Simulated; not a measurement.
# Fe2CuGa, PBEsol: a self-consistent calculation at fixed positions

Program: an electronic-structure code (development build), plane waves with its own PAW datasets. The cell is a known structure type with other elements put in, at an estimated volume. It was generated, and needn't be a real material.

## Input

Lengths are in Å, energies in eV and positions fractional. Keys for the starting density, mixing and convergence are left out.

```yaml
crystal:
  lattice:
    - [0.0, 2.956914, 2.956914]
    - [2.956914, 0.0, 2.956914]
    - [2.956914, 2.956914, 0.0]
  atoms:
    - { symbol: Fe, position: [0.25, 0.25, 0.25], spin: 3.57, spin_axis: [0.0, 0.0, 1.0] }
    - { symbol: Fe, position: [0.75, 0.75, 0.75], spin: 3.57, spin_axis: [0.86603, 0.0, -0.5] }
    - { symbol: Cu, position: [0.0, 0.0, 0.0] }
    - { symbol: Ga, position: [0.5, 0.5, 0.5] }
kpoints:
  mp_grid: { grid: [5, 5, 5], shift: [0.0, 0.0, 0.0] }
magnetization:
  noncollinear: true
  spin_orbit: false
scf:
  occupations: { method: fermi_dirac }
hamiltonian:
  pseudopotentials: { kind: paw }
  xc: pbesol
basis:
  ecutwfc: 420
```

## Result

The moments were held by a constraint that the input above leaves out: spin_locking {"lock_directions": true}.

- Free energy: -19229.1046 eV per cell, -4807.2762 eV per atom (its zero depends on the PAW datasets)
- Energy extrapolated to zero smearing: -19229.0006 eV per cell
- Valence electrons: 64
- k-points at the start of the run: 10
- Spin: spinor wavefunctions
- Total spin moment of the cell: about (1.9, 0.0, 1.1) μB

Electrons near each atom are the smooth valence density's integral over a sphere (radii in Å: Fe 1.40, Cu 1.40, Ga 1.40). The spheres may overlap, only waves up to 11 Å⁻¹ are summed, and the values aren't ionic charges. The spin moments are the program's own, under a smooth weight round each atom that overlaps its neighbours', so an atom can show some of a neighbour's spin and they needn't add up to the total.

| Atom | Electrons | Spin moment (x, y, z), μB |
|---|---|---|
| Fe 1 | 15.81 | -0.01, 0.00, 2.11 |
| Fe 2 | 15.81 | 1.82, 0.00, -1.06 |
| Cu 3 | 18.82 | 0.08, 0.00, 0.05 |
| Ga 4 | 12.40 | -0.02, 0.00, -0.01 |

Long-wave Fourier components of the smooth valence density, as the integral over the cell of the density times exp(-iG·r), in electrons:

| h k l | d, Å | Re | Im |
|---|---|---|---|
| 0 0 1 | 3.414 | 5.65 | 0.00 |
| 0 1 0 | 3.414 | 5.65 | 0.00 |
| 1 0 0 | 3.414 | 5.65 | 0.00 |
| 1 1 1 | 3.414 | 5.65 | 0.00 |
| 0 1 1 | 2.957 | 0.83 | 0.00 |
| 1 0 1 | 2.957 | 0.83 | 0.00 |
| 1 1 0 | 2.957 | 0.83 | 0.00 |
| 0 1 -1 | 2.091 | 36.3 | 0.00 |
| 1 0 -1 | 2.091 | 36.3 | 0.00 |
| 1 1 2 | 2.091 | 36.3 | 0.00 |
| 1 -1 0 | 2.091 | 36.3 | 0.00 |
| 1 2 1 | 2.091 | 36.3 | 0.00 |
| 2 1 1 | 2.091 | 36.3 | 0.00 |
| 1 1 -1 | 1.783 | 3.98 | 0.00 |
